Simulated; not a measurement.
# K2Er2S4, PBE: a self-consistent calculation at fixed positions

Program: an electronic-structure code (development build), plane waves with its own PAW datasets. The cell is strained, with displaced atoms. It was generated, and needn't be a real material.

## Input

Lengths are in Å, energies in eV and positions fractional. Keys for the starting density, mixing and convergence are left out.

```yaml
crystal:
  lattice:
    - [5.930711, 3.366722, 0.0127]
    - [-2.000028, 3.406775, -0.00214]
    - [-1.974923, 1.145572, 7.25379]
  atoms:
    - { symbol: K, position: [0.987671, 0.02336, 0.996222] }
    - { symbol: K, position: [0.491047, 0.499563, 0.999534] }
    - { symbol: Er, position: [0.254237, 0.273551, 0.488711] }
    - { symbol: Er, position: [0.746527, 0.784014, 0.502775] }
    - { symbol: S, position: [0.130731, 0.665737, 0.688492] }
    - { symbol: S, position: [0.578118, 0.162058, 0.695856] }
    - { symbol: S, position: [0.380074, 0.803651, 0.295233] }
    - { symbol: S, position: [0.873577, 0.345976, 0.286365] }
kpoints:
  mp_grid: { grid: [3, 5, 3], shift: [0.5, 0.5, 0.0] }
magnetization:
  spin_polarized: false
scf:
  occupations: { method: fermi_dirac }
  lower_state_search: "off"
hamiltonian:
  pseudopotentials: { kind: paw }
  xc: pbe
basis:
  ecutwfc: 420
```

## Result

- Free energy: -30868.7554 eV per cell, -3858.5944 eV per atom (its zero depends on the PAW datasets)
- Energy extrapolated to zero smearing: -30868.1971 eV per cell
- Valence electrons: 86
- k-points at the start of the run: 23
- Spin: not polarised

Electrons near each atom are the smooth valence density's integral over a sphere (radii in Å: K 1.40, Er 1.40, S 1.32). The spheres may overlap, only waves up to 11 Å⁻¹ are summed, and the values aren't ionic charges.

| Atom | Electrons |
|---|---|
| K 1 | 7.87 |
| K 2 | 7.89 |
| Er 3 | 20.15 |
| Er 4 | 19.96 |
| S 5 | 5.38 |
| S 6 | 5.43 |
| S 7 | 5.44 |
| S 8 | 5.37 |

Long-wave Fourier components of the smooth valence density, as its integral over the cell times exp(-iG·r), in electrons:

| h k l | d, Å | Re | Im |
|---|---|---|---|
| 0 0 1 | 7.257 | -30.8 | -1.23 |
| 1 0 0 | 6.741 | -2.18 | -1.06 |
| 1 0 -1 | 5.359 | 1.61 | 1.56 |
| 1 0 1 | 4.604 | 0.85 | 0.11 |
| 0 1 0 | 3.812 | 0.18 | -0.62 |
| 0 1 1 | 3.810 | -1.96 | 0.17 |
| 0 0 2 | 3.628 | 32.3 | 0.79 |
| 1 0 -2 | 3.418 | -2.41 | 0.39 |
| 1 -1 -1 | 3.396 | -20.1 | -3.33 |
| 2 0 0 | 3.370 | -18.2 | 2.19 |
| 1 1 0 | 3.356 | -16.6 | 5.82 |
| 1 -1 0 | 3.283 | 29.3 | 6.69 |
| 2 0 -1 | 3.250 | 29.4 | -0.49 |
| 1 1 1 | 3.243 | 28.9 | -6.47 |

This state isn't known to be the ground state.
